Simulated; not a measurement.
# CsCdN3O6, r2SCAN: a self-consistent calculation at fixed positions

Program: an electronic-structure code (development build), plane waves with its own PAW datasets. The cell is a known structure type with other elements put in, at an estimated volume. It was generated, and needn't be a real material.

## Input

Lengths are in Å, energies in eV and positions fractional. Keys for the starting density, mixing and convergence are left out.

```yaml
crystal:
  lattice:
    - [5.475339, 0.0, 0.0]
    - [0.0, 5.475339, 0.0]
    - [0.0, 0.0, 5.475339]
  atoms:
    - { symbol: Cs, position: [0.0, 0.0, 0.0] }
    - { symbol: Cd, position: [0.5, 0.5, 0.5] }
    - { symbol: "N", position: [0.0, 0.5, 0.5] }
    - { symbol: "N", position: [0.5, 0.0, 0.5] }
    - { symbol: "N", position: [0.5, 0.5, 0.0] }
    - { symbol: O, position: [0.0, 0.24, 0.5] }
    - { symbol: O, position: [0.0, 0.76, 0.5] }
    - { symbol: O, position: [0.5, 0.0, 0.24] }
    - { symbol: O, position: [0.5, 0.0, 0.76] }
    - { symbol: O, position: [0.24, 0.5, 0.0] }
    - { symbol: O, position: [0.76, 0.5, 0.0] }
kpoints:
  mp_grid: { grid: [4, 4, 4], shift: [0.0, 0.0, 0.0] }
magnetization:
  spin_polarized: false
scf:
  occupations: { method: fermi_dirac }
  lower_state_search: "off"
hamiltonian:
  pseudopotentials: { kind: paw }
  xc: r2scan
total_charge: 1
basis:
  ecutwfc: 500
```

## Result

- Free energy: -18500.1782 eV per cell, -1681.8344 eV per atom (its zero depends on the PAW datasets)
- Energy extrapolated to zero smearing: -18499.9514 eV per cell
- Valence electrons: 79
- k-points at the start of the run: 11
- Spin: not polarised

Electrons near each atom are the smooth valence density's integral over a sphere (radii in Å: Cs 1.40, Cd 1.40, N 1.02, O 0.95). The spheres may overlap, only waves up to 11 Å⁻¹ are summed, and the values aren't ionic charges.

| Atom | Electrons |
|---|---|
| Cs 1 | 6.68 |
| Cd 2 | 18.36 |
| N 3 | 4.94 |
| N 4 | 4.94 |
| N 5 | 4.94 |
| O 6 | 5.49 |
| O 7 | 5.49 |
| O 8 | 5.49 |
| O 9 | 5.49 |
| O 10 | 5.49 |
| O 11 | 5.49 |

Long-wave Fourier components of the smooth valence density, as its integral over the cell times exp(-iG·r), in electrons:

| h k l | d, Å | Re | Im |
|---|---|---|---|
| 0 0 1 | 5.475 | -14.6 | 0.00 |
| 0 1 0 | 5.475 | -14.6 | 0.00 |
| 1 0 0 | 5.475 | -14.6 | 0.00 |
| 0 1 1 | 3.872 | 6.46 | 0.00 |
| 0 1 -1 | 3.872 | 6.46 | 0.00 |
| 1 0 1 | 3.872 | 6.46 | 0.00 |
| 1 0 -1 | 3.872 | 6.46 | 0.00 |
| 1 1 0 | 3.872 | 6.46 | 0.00 |
| 1 -1 0 | 3.872 | 6.46 | 0.00 |
| 1 1 1 | 3.161 | -2.62 | 0.00 |
| 1 1 -1 | 3.161 | -2.62 | 0.00 |
| 1 -1 1 | 3.161 | -2.62 | 0.00 |
| 1 -1 -1 | 3.161 | -2.62 | 0.00 |
| 0 0 2 | 2.738 | 31.3 | 0.00 |

This state isn't known to be the ground state.
